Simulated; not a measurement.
# Nb2YTaO6, PBE: a self-consistent calculation at fixed positions

Program: an electronic-structure code (development build), plane waves with its own PAW datasets. The cell is a known structure type with other elements put in, at an estimated volume. It was generated, and needn't be a real material.

## Input

Lengths are in Å, energies in eV and positions fractional. Keys for the starting density, mixing and convergence are left out.

```yaml
crystal:
  lattice:
    - [0.0, 3.763444, 3.763444]
    - [3.763444, 0.0, 3.763444]
    - [3.763444, 3.763444, 0.0]
  atoms:
    - { symbol: Nb, position: [0.25, 0.25, 0.25] }
    - { symbol: Nb, position: [0.75, 0.75, 0.75] }
    - { symbol: "Y", position: [0.5, 0.5, 0.5] }
    - { symbol: Ta, position: [0.0, 0.0, 0.0] }
    - { symbol: O, position: [0.763, 0.237, 0.237] }
    - { symbol: O, position: [0.237, 0.763, 0.237] }
    - { symbol: O, position: [0.237, 0.763, 0.763] }
    - { symbol: O, position: [0.763, 0.237, 0.763] }
    - { symbol: O, position: [0.237, 0.237, 0.763] }
    - { symbol: O, position: [0.763, 0.763, 0.237] }
kpoints:
  mp_grid: { grid: [4, 4, 4], shift: [0.0, 0.0, 0.0] }
magnetization:
  spin_polarized: false
scf:
  occupations: { method: fermi_dirac, width: 0.0442 }
  lower_state_search: "off"
hamiltonian:
  pseudopotentials: { kind: paw }
  xc: pbe
basis:
  ecutwfc: 420
```

## Result

- Free energy: -26282.6598 eV per cell, -2628.2660 eV per atom (its zero depends on the PAW datasets)
- Energy extrapolated to zero smearing: -26282.6086 eV per cell
- Valence electrons: 86
- k-points at the start of the run: 8
- Spin: not polarised

Electrons near each atom are the smooth valence density's integral over a sphere (radii in Å: Nb 1.40, Y 1.40, Ta 1.40, O 0.95). The spheres may overlap, only waves up to 11 Å⁻¹ are summed, and the values aren't ionic charges.

| Atom | Electrons |
|---|---|
| Nb 1 | 11.02 |
| Nb 2 | 11.02 |
| Y 3 | 10.58 |
| Ta 4 | 14.60 |
| O 5 | 5.95 |
| O 6 | 5.95 |
| O 7 | 5.95 |
| O 8 | 5.95 |
| O 9 | 5.95 |
| O 10 | 5.95 |

Long-wave Fourier components of the smooth valence density, as its integral over the cell times exp(-iG·r), in electrons:

| h k l | d, Å | Re | Im |
|---|---|---|---|
| 0 0 1 | 4.346 | 4.06 | 0.00 |
| 0 1 0 | 4.346 | 4.06 | 0.00 |
| 1 0 0 | 4.346 | 4.06 | 0.00 |
| 1 1 1 | 4.346 | 4.06 | 0.00 |
| 0 1 1 | 3.763 | 8.50 | 0.00 |
| 1 0 1 | 3.763 | 8.50 | 0.00 |
| 1 1 0 | 3.763 | 8.50 | 0.00 |
| 1 2 1 | 2.661 | 14.1 | 0.00 |
| 2 1 1 | 2.661 | 14.1 | 0.00 |
| 0 1 -1 | 2.661 | 14.1 | 0.00 |
| 1 0 -1 | 2.661 | 14.1 | 0.00 |
| 1 1 2 | 2.661 | 14.1 | 0.00 |
| 1 -1 0 | 2.661 | 14.1 | 0.00 |
| 1 2 2 | 2.269 | 0.24 | 0.00 |

This state isn't known to be the ground state.
